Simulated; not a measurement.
# Hf2H2Se2, r2SCAN: a self-consistent calculation at fixed positions

Program: an electronic-structure code (development build), plane waves with its own PAW datasets. The cell is a known structure type with other elements put in, then strained and with its atoms displaced. It was generated, and needn't be a real material.

## Input

Lengths are in Å, energies in eV and positions fractional. Keys for the starting density, mixing and convergence are left out.

```yaml
crystal:
  lattice:
    - [3.472288, -0.011773, 0.042641]
    - [-0.011773, 3.527967, 0.074666]
    - [0.097733, 0.171135, 7.894547]
  atoms:
    - { symbol: Hf, position: [0.977648, 0.493631, 0.259878] }
    - { symbol: Hf, position: [0.524027, 0.014631, 0.735518] }
    - { symbol: H, position: [0.0157, 0.977703, 0.000929] }
    - { symbol: H, position: [0.499075, 0.502818, 0.0053] }
    - { symbol: Se, position: [0.985468, 0.493094, 0.620426] }
    - { symbol: Se, position: [0.519307, 0.975876, 0.390049] }
kpoints:
  mp_grid: { grid: [5, 5, 3], shift: [0.5, 0.0, 0.5] }
magnetization:
  spin_polarized: false
scf:
  occupations: { method: gaussian, width: 0.0526 }
  lower_state_search: "off"
hamiltonian:
  pseudopotentials: { kind: paw }
  xc: r2scan
basis:
  ecutwfc: 500
```

## Result

- Free energy: -42455.7271 eV per cell, -7075.9545 eV per atom (its zero depends on the PAW datasets)
- Energy extrapolated to zero smearing: -42455.7228 eV per cell
- Valence electrons: 86
- k-points at the start of the run: 38
- Spin: not polarised

Electrons near each atom are the smooth valence density's integral over a sphere (radii in Å: Hf 1.40, H 0.66, Se 1.40). The spheres may overlap, only waves up to 11 Å⁻¹ are summed, and the values aren't ionic charges.

| Atom | Electrons |
|---|---|
| Hf 1 | 23.90 |
| Hf 2 | 24.02 |
| H 3 | 0.54 |
| H 4 | 0.54 |
| Se 5 | 15.50 |
| Se 6 | 15.45 |

Long-wave Fourier components of the smooth valence density, as its integral over the cell times exp(-iG·r), in electrons:

| h k l | d, Å | Re | Im |
|---|---|---|---|
| 0 0 1 | 7.887 | -24.2 | 0.65 |
| 0 0 2 | 3.944 | -35.0 | -1.44 |
| 0 1 0 | 3.525 | -0.20 | -1.12 |
| 1 0 0 | 3.471 | 0.04 | 7.99 |
| 0 1 1 | 3.271 | 1.48 | 20.6 |
| 1 0 1 | 3.207 | 0.97 | -22.9 |
| 0 1 -1 | 3.168 | -3.30 | -21.4 |
| 1 0 -1 | 3.148 | 0.99 | 18.1 |
| 0 1 2 | 2.686 | -0.66 | 17.4 |
| 1 0 2 | 2.639 | -1.56 | -19.0 |
| 0 0 3 | 2.629 | 19.9 | -0.90 |
| 1 0 -2 | 2.574 | -1.30 | 10.1 |
| 0 1 -2 | 2.574 | 3.53 | -12.0 |
| 1 -1 0 | 2.483 | -47.4 | 1.35 |

This state isn't known to be the ground state.
